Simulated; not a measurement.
# Ga4B4O12, PBE: a self-consistent calculation at fixed positions

Program: an electronic-structure code (development build), plane waves with its own PAW datasets. The cell is a slab in vacuum. It was generated, and needn't be a real material.

## Input

Lengths are in Å, energies in eV and positions fractional. Keys for the starting density, mixing and convergence are left out.

```yaml
crystal:
  lattice:
    - [5.495755, 0.0, 0.0]
    - [0.086534, -4.69707, 0.0]
    - [0.0, 0.0, 16.467235]
  atoms:
    - { symbol: Ga, position: [0.658067, 0.624104, 0.203319] }
    - { symbol: Ga, position: [0.336057, 0.097494, 0.408032] }
    - { symbol: Ga, position: [0.188752, 0.074509, 0.189795] }
    - { symbol: Ga, position: [0.795063, 0.565322, 0.407876] }
    - { symbol: B, position: [0.589947, 0.126149, 0.076092] }
    - { symbol: B, position: [0.244151, 0.579208, 0.314928] }
    - { symbol: B, position: [0.136233, 0.564467, 0.091056] }
    - { symbol: B, position: [0.766347, 0.042054, 0.30563] }
    - { symbol: O, position: [0.520656, 0.216955, 0.150934] }
    - { symbol: O, position: [0.176801, 0.727561, 0.379326] }
    - { symbol: O, position: [0.714994, 0.149514, 0.013465] }
    - { symbol: O, position: [0.331336, 0.732765, 0.239929] }
    - { symbol: O, position: [0.596648, 0.751166, 0.086134] }
    - { symbol: O, position: [0.278498, 0.316643, 0.30417] }
    - { symbol: O, position: [0.224031, 0.368453, 0.019648] }
    - { symbol: O, position: [0.863338, 0.958754, 0.234994] }
    - { symbol: O, position: [0.998902, 0.401612, 0.151928] }
    - { symbol: O, position: [0.64697, 0.907269, 0.36764] }
    - { symbol: O, position: [0.117773, 0.893495, 0.089471] }
    - { symbol: O, position: [0.742636, 0.340928, 0.296842] }
kpoints:
  mp_grid: { grid: [4, 4, 1], shift: [0.0, 0.0, 0.0] }
magnetization:
  spin_polarized: false
scf:
  occupations: { method: fermi_dirac }
  lower_state_search: "off"
hamiltonian:
  pseudopotentials: { kind: paw }
  xc: pbe
basis:
  ecutwfc: 420
```

## Result

- Free energy: -22560.9584 eV per cell, -1128.0479 eV per atom (its zero depends on the PAW datasets)
- Energy extrapolated to zero smearing: -22560.7547 eV per cell
- Valence electrons: 136
- k-points at the start of the run: 10
- Spin: not polarised

Electrons near each atom are the smooth valence density's integral over a sphere (radii in Å: Ga 1.40, B 1.15, O 0.95). The spheres may overlap, only waves up to 11 Å⁻¹ are summed, and the values aren't ionic charges.

| Atom | Electrons |
|---|---|
| Ga 1 | 12.26 |
| Ga 2 | 12.05 |
| Ga 3 | 12.73 |
| Ga 4 | 11.99 |
| B 5 | 5.02 |
| B 6 | 5.71 |
| B 7 | 3.72 |
| B 8 | 5.37 |
| O 9 | 5.85 |
| O 10 | 5.90 |
| O 11 | 5.71 |
| O 12 | 5.83 |
| O 13 | 5.42 |
| O 14 | 5.98 |
| O 15 | 5.39 |
| O 16 | 5.92 |
| O 17 | 5.75 |
| O 18 | 5.91 |
| O 19 | 5.62 |
| O 20 | 5.83 |

Long-wave Fourier components of the smooth valence density, as its integral over the cell times exp(-iG·r), in electrons:

| h k l | d, Å | Re | Im |
|---|---|---|---|
| 0 0 1 | 16.467 | 7.85 | -94.9 |
| 0 0 2 | 8.234 | -18.5 | -0.68 |
| 1 0 0 | 5.495 | -6.57 | -1.28 |
| 0 0 3 | 5.489 | 2.08 | -20.5 |
| 1 0 1 | 5.212 | 0.85 | 2.96 |
| 1 0 -1 | 5.212 | 2.74 | -5.58 |
| 0 1 0 | 4.697 | 4.30 | -1.98 |
| 1 0 2 | 4.571 | -2.22 | -3.73 |
| 1 0 -2 | 4.571 | 2.45 | 2.54 |
| 0 1 1 | 4.517 | 5.14 | -9.41 |
| 0 1 -1 | 4.517 | 0.76 | -3.97 |
| 0 0 4 | 4.117 | -13.1 | 15.8 |
| 0 1 2 | 4.080 | -1.20 | -7.95 |
| 0 1 -2 | 4.080 | 2.07 | -1.10 |

This state isn't known to be the ground state.
